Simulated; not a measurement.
# PbTl2Cl6, PBE: a self-consistent calculation at fixed positions

Program: an electronic-structure code (development build), plane waves with its own PAW datasets. The cell is disordered. It was generated, and needn't be a real material.

## Input

Lengths are in Å, energies in eV and positions fractional. Keys for the starting density, mixing and convergence are left out.

```yaml
crystal:
  lattice:
    - [6.68191, 1.513818, 0.033646]
    - [0.312038, 6.195889, -0.028429]
    - [0.133789, 0.276734, 6.268086]
  atoms:
    - { symbol: Pb, position: [0.583272, 0.502863, 0.109356] }
    - { symbol: Tl, position: [0.05975, 0.708379, 0.175197] }
    - { symbol: Tl, position: [0.267033, 0.916903, 0.669282] }
    - { symbol: Cl, position: [0.327816, 0.154104, 0.207846] }
    - { symbol: Cl, position: [0.864142, 0.590245, 0.72282] }
    - { symbol: Cl, position: [0.655167, 0.966815, 0.94458] }
    - { symbol: Cl, position: [0.291221, 0.407975, 0.742307] }
    - { symbol: Cl, position: [0.623271, 0.123295, 0.516624] }
    - { symbol: Cl, position: [0.953219, 0.284214, 0.398786] }
kpoints:
  mp_grid: { grid: [3, 3, 3], shift: [0.0, 0.0, 0.5] }
magnetization:
  spin_polarized: false
scf:
  occupations: { method: fermi_dirac }
  lower_state_search: "off"
hamiltonian:
  pseudopotentials: { kind: paw }
  xc: pbe
basis:
  ecutwfc: 420
```

## Result

- Free energy: -41274.2907 eV per cell, -4586.0323 eV per atom (its zero depends on the PAW datasets)
- Energy extrapolated to zero smearing: -41274.2005 eV per cell
- Valence electrons: 82
- k-points at the start of the run: 14
- Spin: not polarised

Electrons near each atom are the smooth valence density's integral over a sphere (radii in Å: Pb 1.40, Tl 1.40, Cl 1.28). The spheres may overlap, only waves up to 11 Å⁻¹ are summed, and the values aren't ionic charges.

| Atom | Electrons |
|---|---|
| Pb 1 | 11.66 |
| Tl 2 | 11.09 |
| Tl 3 | 11.11 |
| Cl 4 | 6.08 |
| Cl 5 | 6.08 |
| Cl 6 | 6.07 |
| Cl 7 | 6.12 |
| Cl 8 | 6.10 |
| Cl 9 | 6.08 |

Long-wave Fourier components of the smooth valence density, as its integral over the cell times exp(-iG·r), in electrons:

| h k l | d, Å | Re | Im |
|---|---|---|---|
| 1 0 0 | 6.595 | -3.49 | -4.75 |
| 0 0 1 | 6.268 | 3.62 | -2.14 |
| 0 1 0 | 5.971 | -2.71 | 2.13 |
| 1 1 0 | 5.171 | -2.02 | 2.40 |
| 1 0 1 | 4.603 | -2.30 | 1.21 |
| 1 0 -1 | 4.487 | -10.5 | 7.50 |
| 0 1 1 | 4.395 | -12.0 | 15.8 |
| 0 1 -1 | 4.255 | -6.06 | 2.28 |
| 1 1 1 | 4.086 | 4.67 | 0.42 |
| 1 -1 0 | 3.932 | -5.95 | -15.6 |
| 1 1 -1 | 3.898 | -2.51 | 11.5 |
| 1 -1 -1 | 3.340 | 14.2 | 1.07 |
| 1 -1 1 | 3.322 | 6.31 | -6.01 |
| 2 0 0 | 3.298 | -2.28 | -6.84 |

This state isn't known to be the ground state.
